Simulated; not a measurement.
# Ga4F8, LDA with spin-orbit coupling: a self-consistent calculation at fixed positions

Program: an electronic-structure code (development build), plane waves with its own PAW datasets. The cell is a known structure type with other elements put in, at an estimated volume. It was generated, and needn't be a real material.

## Input

Lengths are in Å, energies in eV and positions fractional. Keys for the starting density, mixing and convergence are left out.

```yaml
crystal:
  lattice:
    - [5.890168, 0.0, 0.0]
    - [0.0, 3.566112, 0.0]
    - [0.0, 0.0, 6.997775]
  atoms:
    - { symbol: Ga, position: [0.2527, 0.25, 0.1042] }
    - { symbol: Ga, position: [0.2473, 0.75, 0.6042] }
    - { symbol: Ga, position: [0.7527, 0.25, 0.3958] }
    - { symbol: Ga, position: [0.7473, 0.75, 0.8958] }
    - { symbol: F, position: [0.8623, 0.25, 0.0631] }
    - { symbol: F, position: [0.6377, 0.75, 0.5631] }
    - { symbol: F, position: [0.3623, 0.25, 0.4369] }
    - { symbol: F, position: [0.1377, 0.75, 0.9369] }
    - { symbol: F, position: [0.4662, 0.25, 0.8457] }
    - { symbol: F, position: [0.0338, 0.75, 0.3457] }
    - { symbol: F, position: [0.9662, 0.25, 0.6543] }
    - { symbol: F, position: [0.5338, 0.75, 0.1543] }
kpoints:
  mp_grid: { grid: [3, 5, 3], shift: [0.0, 0.5, 0.5] }
magnetization:
  noncollinear: true
  spin_orbit: true
scf:
  occupations: { method: fermi_dirac }
hamiltonian:
  pseudopotentials: { kind: paw_fr }
  xc: lda
basis:
  ecutwfc: 420
```

## Result

- Free energy: -21177.2051 eV per cell, -1764.7671 eV per atom (its zero depends on the PAW datasets)
- Energy extrapolated to zero smearing: -21177.0830 eV per cell
- Valence electrons: 108
- k-points at the start of the run: 12
- Spin: spinor wavefunctions, with every site's spin moment under 0.01 μB

Electrons near each atom are the smooth valence density's integral over a sphere (radii in Å: Ga 1.40, F 0.96). The spheres may overlap, only waves up to 11 Å⁻¹ are summed, and the values aren't ionic charges.

| Atom | Electrons |
|---|---|
| Ga 1 | 11.54 |
| Ga 2 | 11.54 |
| Ga 3 | 11.54 |
| Ga 4 | 11.54 |
| F 5 | 6.62 |
| F 6 | 6.62 |
| F 7 | 6.62 |
| F 8 | 6.62 |
| F 9 | 6.61 |
| F 10 | 6.61 |
| F 11 | 6.61 |
| F 12 | 6.61 |

Long-wave Fourier components of the smooth valence density, as its integral over the cell times exp(-iG·r), in electrons:

| h k l | d, Å | Re | Im |
|---|---|---|---|
| 1 0 1 | 4.506 | 0.50 | 0.00 |
| 1 0 -1 | 4.506 | 0.50 | 0.00 |
| 0 0 2 | 3.499 | 17.8 | 0.00 |
| 0 1 1 | 3.177 | -12.6 | 0.00 |
| 0 1 -1 | 3.177 | 12.6 | 0.00 |
| 1 0 2 | 3.008 | -18.6 | 0.00 |
| 1 0 -2 | 3.008 | 18.6 | 0.00 |
| 2 0 0 | 2.945 | -19.2 | 0.00 |
| 1 1 1 | 2.796 | -15.2 | 0.00 |
| 1 1 -1 | 2.796 | -15.2 | 0.00 |
| 1 -1 1 | 2.796 | 15.2 | 0.00 |
| 1 -1 -1 | 2.796 | 15.2 | 0.00 |
| 2 0 1 | 2.715 | 1.52 | 0.00 |
| 2 0 -1 | 2.715 | -1.52 | 0.00 |

This state isn't known to be the ground state.
